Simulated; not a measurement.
# Zn2Ag4O8, PBE: a self-consistent calculation at fixed positions

Program: an electronic-structure code (development build), plane waves with its own PAW datasets. The cell is a known structure type with other elements put in, then strained and with its atoms displaced. It was generated, and needn't be a real material.

## Input

Lengths are in Å, energies in eV and positions fractional. Keys for the starting density, mixing and convergence are left out.

```yaml
crystal:
  lattice:
    - [-0.090015, 5.889485, -0.003773]
    - [5.821615, -0.090015, -0.035754]
    - [2.894656, 2.90278, -4.811468]
  atoms:
    - { symbol: Zn, position: [0.002042, 0.004557, 0.990796] }
    - { symbol: Zn, position: [0.742007, 0.253099, 0.474435] }
    - { symbol: Ag, position: [0.846104, 0.617678, 0.726529] }
    - { symbol: Ag, position: [0.347808, 0.597161, 0.243587] }
    - { symbol: Ag, position: [0.377933, 0.641715, 0.749978] }
    - { symbol: Ag, position: [0.371751, 0.144937, 0.235276] }
    - { symbol: O, position: [0.580245, 0.359771, 0.254687] }
    - { symbol: O, position: [0.136549, 0.413549, 0.732667] }
    - { symbol: O, position: [0.155264, 0.411336, 0.181463] }
    - { symbol: O, position: [0.148209, 0.864368, 0.716329] }
    - { symbol: O, position: [0.153171, 0.883446, 0.250635] }
    - { symbol: O, position: [0.607204, 0.405026, 0.77567] }
    - { symbol: O, position: [0.60555, 0.863214, 0.298414] }
    - { symbol: O, position: [0.609884, 0.833065, 0.770046] }
kpoints:
  mp_grid: { grid: [4, 4, 4], shift: [0.5, 0.5, 0.0] }
magnetization:
  spin_polarized: false
scf:
  occupations: { method: fermi_dirac, width: 0.085 }
  lower_state_search: "off"
hamiltonian:
  pseudopotentials: { kind: paw }
  xc: pbe
total_charge: -1
basis:
  ecutwfc: 420
```

## Result

- Free energy: -41505.8041 eV per cell, -2964.7003 eV per atom (its zero depends on the PAW datasets)
- Energy extrapolated to zero smearing: -41505.7283 eV per cell
- Valence electrons: 149
- k-points at the start of the run: 32
- Spin: not polarised

Electrons near each atom are the smooth valence density's integral over a sphere (radii in Å: Zn 1.40, Ag 1.40, O 0.95). The spheres may overlap, only waves up to 11 Å⁻¹ are summed, and the values aren't ionic charges.

| Atom | Electrons |
|---|---|
| Zn 1 | 11.44 |
| Zn 2 | 11.38 |
| Ag 3 | 19.33 |
| Ag 4 | 18.85 |
| Ag 5 | 19.30 |
| Ag 6 | 19.05 |
| O 7 | 5.83 |
| O 8 | 5.66 |
| O 9 | 5.80 |
| O 10 | 5.66 |
| O 11 | 5.71 |
| O 12 | 5.94 |
| O 13 | 5.58 |
| O 14 | 5.81 |

Long-wave Fourier components of the smooth valence density, as its integral over the cell times exp(-iG·r), in electrons:

| h k l | d, Å | Re | Im |
|---|---|---|---|
| 1 0 1 | 5.020 | -17.6 | 5.57 |
| 1 0 0 | 5.013 | -17.6 | -17.2 |
| 0 1 1 | 5.001 | -21.2 | -15.8 |
| 0 1 0 | 4.947 | -18.4 | 12.9 |
| 0 0 1 | 4.791 | 0.19 | -0.81 |
| 1 -1 0 | 4.204 | 3.33 | 0.06 |
| 1 1 1 | 4.077 | 14.9 | 0.65 |
| 1 -1 -1 | 3.172 | 18.4 | 1.92 |
| 1 -1 1 | 3.148 | 16.6 | 3.97 |
| 1 1 2 | 3.120 | 16.1 | 7.31 |
| 1 1 0 | 3.090 | 17.0 | 1.84 |
| 2 0 1 | 2.944 | 17.9 | 2.48 |
| 0 2 1 | 2.910 | 18.2 | -1.28 |
| 0 1 2 | 2.815 | 29.2 | -19.1 |

This state isn't known to be the ground state.
